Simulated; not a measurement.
# Cd, PBE: a self-consistent calculation at fixed positions

Program: an electronic-structure code (development build), plane waves with its own PAW datasets. The cell is a known structure type with other elements put in, at an estimated volume. It was generated, and needn't be a real material.

## Input

Lengths are in Å, energies in eV and positions fractional. Keys for the starting density, mixing and convergence are left out.

```yaml
crystal:
  lattice:
    - [0.0, 2.169927, 2.169927]
    - [2.169927, 0.0, 2.169927]
    - [2.169927, 2.169927, 0.0]
  atoms:
    - { symbol: Cd, position: [0.0, 0.0, 0.0] }
kpoints:
  mp_grid: { grid: [7, 7, 7], shift: [0.0, 0.0, 0.0] }
magnetization:
  spin_polarized: false
scf:
  occupations: { method: fermi_dirac }
  lower_state_search: "off"
hamiltonian:
  pseudopotentials: { kind: paw }
  xc: pbe
basis:
  ecutwfc: 420
```

## Result

- Free energy: -8254.4469 eV per cell, -8254.4469 eV per atom (its zero depends on the PAW datasets)
- Energy extrapolated to zero smearing: -8254.4459 eV per cell
- Valence electrons: 20
- k-points at the start of the run: 20
- Spin: not polarised

Electrons near each atom are the smooth valence density's integral over a sphere (radii in Å: Cd 1.40). The spheres may overlap, only waves up to 11 Å⁻¹ are summed, and the values aren't ionic charges.

| Atom | Electrons |
|---|---|
| Cd 1 | 18.77 |

Long-wave Fourier components of the smooth valence density, as its integral over the cell times exp(-iG·r), in electrons:

| h k l | d, Å | Re | Im |
|---|---|---|---|
| 0 0 1 | 2.506 | 11.7 | 0.00 |
| 0 1 0 | 2.506 | 11.7 | 0.00 |
| 1 0 0 | 2.506 | 11.7 | 0.00 |
| 1 1 1 | 2.506 | 11.7 | 0.00 |
| 0 1 1 | 2.170 | 10.1 | 0.00 |
| 1 0 1 | 2.170 | 10.1 | 0.00 |
| 1 1 0 | 2.170 | 10.1 | 0.00 |
| 0 1 -1 | 1.534 | 6.14 | 0.00 |
| 1 0 -1 | 1.534 | 6.14 | 0.00 |
| 1 1 2 | 1.534 | 6.14 | 0.00 |
| 1 2 1 | 1.534 | 6.14 | 0.00 |
| 1 -1 0 | 1.534 | 6.14 | 0.00 |
| 2 1 1 | 1.534 | 6.14 | 0.00 |
| 0 1 2 | 1.308 | 4.29 | 0.00 |

This state isn't known to be the ground state.
